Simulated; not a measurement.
# ReGaO4, r2SCAN: a self-consistent calculation at fixed positions

Program: an electronic-structure code (development build), plane waves with its own PAW datasets. The cell is a known structure type with other elements put in, then strained and with its atoms displaced. It was generated, and needn't be a real material.

## Input

Lengths are in Å, energies in eV and positions fractional. Keys for the starting density, mixing and convergence are left out.

```yaml
crystal:
  lattice:
    - [1.881871, 3.351002, 0.009162]
    - [-1.854948, 3.335458, -0.015145]
    - [0.027212, -2.233962, 5.734073]
  atoms:
    - { symbol: Re, position: [0.020896, 0.985896, 0.994187] }
    - { symbol: Ga, position: [0.510219, 0.520517, 0.532965] }
    - { symbol: O, position: [0.096131, 0.119266, 0.307523] }
    - { symbol: O, position: [0.869631, 0.892531, 0.670511] }
    - { symbol: O, position: [0.335467, 0.353666, 0.091692] }
    - { symbol: O, position: [0.661039, 0.646078, 0.915691] }
kpoints:
  mp_grid: { grid: [6, 6, 3], shift: [0.0, 0.0, 0.0] }
magnetization:
  spin_polarized: false
scf:
  occupations: { method: fermi_dirac, width: 0.0184 }
  lower_state_search: "off"
hamiltonian:
  pseudopotentials: { kind: paw }
  xc: r2scan
basis:
  ecutwfc: 500
```

## Result

- Free energy: -16941.0367 eV per cell, -2823.5061 eV per atom (its zero depends on the PAW datasets)
- Energy extrapolated to zero smearing: -16941.0341 eV per cell
- Valence electrons: 52
- k-points at the start of the run: 56
- Spin: not polarised

Electrons near each atom are the smooth valence density's integral over a sphere (radii in Å: Re 1.40, Ga 1.40, O 0.95). The spheres may overlap, only waves up to 11 Å⁻¹ are summed, and the values aren't ionic charges.

| Atom | Electrons |
|---|---|
| Re 1 | 14.00 |
| Ga 2 | 11.58 |
| O 3 | 5.70 |
| O 4 | 5.71 |
| O 5 | 5.59 |
| O 6 | 5.64 |

Long-wave Fourier components of the smooth valence density, as its integral over the cell times exp(-iG·r), in electrons:

| h k l | d, Å | Re | Im |
|---|---|---|---|
| 0 0 1 | 5.732 | 5.89 | 2.19 |
| 1 1 -1 | 3.283 | -0.31 | -1.10 |
| 1 0 0 | 3.222 | 1.38 | 0.18 |
| 0 1 0 | 3.187 | 0.66 | 1.70 |
| 1 1 0 | 3.114 | 15.3 | -2.00 |
| 0 1 -1 | 3.053 | 18.8 | 0.80 |
| 1 0 -1 | 3.049 | 19.5 | 0.03 |
| 0 0 2 | 2.866 | 13.8 | -3.90 |
| 1 1 -2 | 2.641 | 0.13 | 1.03 |
| 1 0 1 | 2.617 | 0.46 | -4.10 |
| 0 1 1 | 2.578 | -0.16 | -1.96 |
| 1 1 1 | 2.395 | -6.84 | 2.01 |
| 0 1 -2 | 2.377 | -5.50 | -0.69 |
| 1 0 -2 | 2.359 | -4.93 | -3.45 |

This state isn't known to be the ground state.
